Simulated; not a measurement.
# Si4Re4La2, HSE06: a self-consistent calculation at fixed positions

Program: an electronic-structure code (development build), plane waves with its own PAW datasets. The cell is strained, with displaced atoms. It was generated, and needn't be a real material.

## Input

Lengths are in Å, energies in eV and positions fractional. Keys for the starting density, mixing and convergence are left out.

```yaml
crystal:
  lattice:
    - [0.014496, 4.048196, 0.000914]
    - [4.191908, 0.014813, -0.048409]
    - [2.223418, 2.029184, -10.144783]
  atoms:
    - { symbol: Si, position: [0.579567, 0.386539, 0.2906] }
    - { symbol: Si, position: [0.396794, 0.601129, 0.719496] }
    - { symbol: Re, position: [0.95926, 0.680092, 0.592145] }
    - { symbol: Re, position: [0.023396, 0.25799, 0.429294] }
    - { symbol: Re, position: [0.434777, 0.226173, 0.579467] }
    - { symbol: Re, position: [0.554487, 0.804369, 0.430076] }
    - { symbol: La, position: [0.235298, 0.885033, 0.169845] }
    - { symbol: La, position: [0.812614, 0.041355, 0.832882] }
    - { symbol: Si, position: [0.716929, 0.458144, 0.074115] }
    - { symbol: Si, position: [0.258562, 0.577162, 0.949063] }
kpoints:
  mp_grid: { grid: [4, 3, 1], shift: [0, 0, 0] }
magnetization:
  spin_polarized: false
scf:
  occupations: { method: cold, width: 0.2728 }
hamiltonian:
  pseudopotentials: { kind: paw }
  xc: hse06
basis:
  ecutwfc: 420
```

## Result

The hybrid ran on the mesh above. Its free energy and density were then corrected to a 5×5×2 mesh, by adding the change that a PBE run showed between the two meshes.

- Free energy: -58534.2876 eV per cell, -5853.4288 eV per atom (its zero depends on the PAW datasets)
- Valence electrons: 98
- k-points at the start of the run: 7
- Spin: not polarised

Electrons near each atom are the smooth valence density's integral over a sphere (radii in Å: Si 1.40, Re 1.40, La 1.40). The spheres may overlap, only waves up to 11 Å⁻¹ are summed, and the values aren't ionic charges.

| Atom | Electrons |
|---|---|
| Si 1 | 4.14 |
| Si 2 | 4.14 |
| Re 3 | 14.09 |
| Re 4 | 14.06 |
| Re 5 | 14.15 |
| Re 6 | 14.04 |
| La 7 | 8.38 |
| La 8 | 8.34 |
| Si 9 | 3.77 |
| Si 10 | 3.69 |

Long-wave Fourier components of the smooth valence density, as its integral over the cell times exp(-iG·r), in electrons:

| h k l | d, Å | Re | Im |
|---|---|---|---|
| 0 0 1 | 10.119 | -35.1 | 1.90 |
| 0 0 2 | 5.059 | 17.6 | -2.66 |
| 0 1 1 | 4.123 | 3.50 | 1.76 |
| 0 1 0 | 4.085 | 3.70 | 1.33 |
| 1 0 0 | 3.970 | 0.05 | -0.26 |
| 1 0 1 | 3.969 | -3.84 | 1.86 |
| 0 1 2 | 3.598 | 1.10 | 3.41 |
| 0 1 -1 | 3.523 | 0.62 | 4.63 |
| 1 0 -1 | 3.472 | 5.21 | -2.71 |
| 1 0 2 | 3.470 | -9.00 | 0.88 |
| 0 0 3 | 3.373 | -10.3 | 0.22 |
| 0 1 3 | 2.946 | -9.10 | -3.57 |
| 1 1 1 | 2.922 | -1.01 | -0.73 |
| 1 -1 0 | 2.901 | -0.13 | 0.95 |

This state isn't known to be the ground state.
